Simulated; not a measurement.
# Br2Zn4, r2SCAN: a self-consistent calculation at fixed positions

Program: an electronic-structure code (development build), plane waves with its own PAW datasets. The cell is a known structure type with other elements put in, then strained and with its atoms displaced. It was generated, and needn't be a real material.

## Input

Lengths are in Å, energies in eV and positions fractional. Keys for the starting density, mixing and convergence are left out.

```yaml
crystal:
  lattice:
    - [-2.394521, 3.931908, 3.883098]
    - [4.864991, -0.011667, 0.058044]
    - [2.375491, 3.888546, -3.851505]
  atoms:
    - { symbol: Br, position: [0.270125, 0.959396, 0.22621] }
    - { symbol: Br, position: [0.700565, 0.879892, 0.84023] }
    - { symbol: Zn, position: [0.292643, 0.341393, 0.609418] }
    - { symbol: Zn, position: [0.867297, 0.281988, 0.275217] }
    - { symbol: Zn, position: [0.706683, 0.658774, 0.385676] }
    - { symbol: Zn, position: [0.120985, 0.719227, 0.719282] }
kpoints:
  mp_grid: { grid: [3, 4, 4], shift: [0.0, 0.0, 0.0] }
magnetization:
  spin_polarized: false
scf:
  occupations: { method: fermi_dirac, width: 0.1469 }
  lower_state_search: "off"
hamiltonian:
  pseudopotentials: { kind: paw }
  xc: r2scan
basis:
  ecutwfc: 500
```

## Result

- Free energy: -18887.6465 eV per cell, -3147.9411 eV per atom (its zero depends on the PAW datasets)
- Energy extrapolated to zero smearing: -18887.5626 eV per cell
- Valence electrons: 62
- k-points at the start of the run: 26
- Spin: not polarised

Electrons near each atom are the smooth valence density's integral over a sphere (radii in Å: Br 1.40, Zn 1.40). The spheres may overlap, only waves up to 11 Å⁻¹ are summed, and the values aren't ionic charges.

| Atom | Electrons |
|---|---|
| Br 1 | 6.02 |
| Br 2 | 6.02 |
| Zn 3 | 10.96 |
| Zn 4 | 10.89 |
| Zn 5 | 10.98 |
| Zn 6 | 10.89 |

Long-wave Fourier components of the smooth valence density, as its integral over the cell times exp(-iG·r), in electrons:

| h k l | d, Å | Re | Im |
|---|---|---|---|
| 1 0 0 | 5.542 | 6.70 | 0.35 |
| 0 0 1 | 5.497 | -16.0 | -1.07 |
| 0 1 0 | 4.171 | -6.68 | 4.17 |
| 1 -1 0 | 4.139 | 2.55 | -0.72 |
| 0 1 1 | 4.121 | 1.43 | 0.34 |
| 1 -1 -1 | 4.082 | -9.66 | -1.70 |
| 1 0 1 | 3.910 | 18.4 | 1.81 |
| 1 0 -1 | 3.895 | -16.9 | 1.85 |
| 1 1 0 | 2.866 | -3.49 | -1.06 |
| 0 1 -1 | 2.860 | 16.5 | 1.70 |
| 1 1 1 | 2.853 | -19.2 | -2.72 |
| 1 -1 1 | 2.853 | -7.77 | 3.22 |
| 2 -1 0 | 2.836 | -20.1 | 0.40 |
| 2 -1 -1 | 2.814 | -7.16 | 0.75 |

This state isn't known to be the ground state.
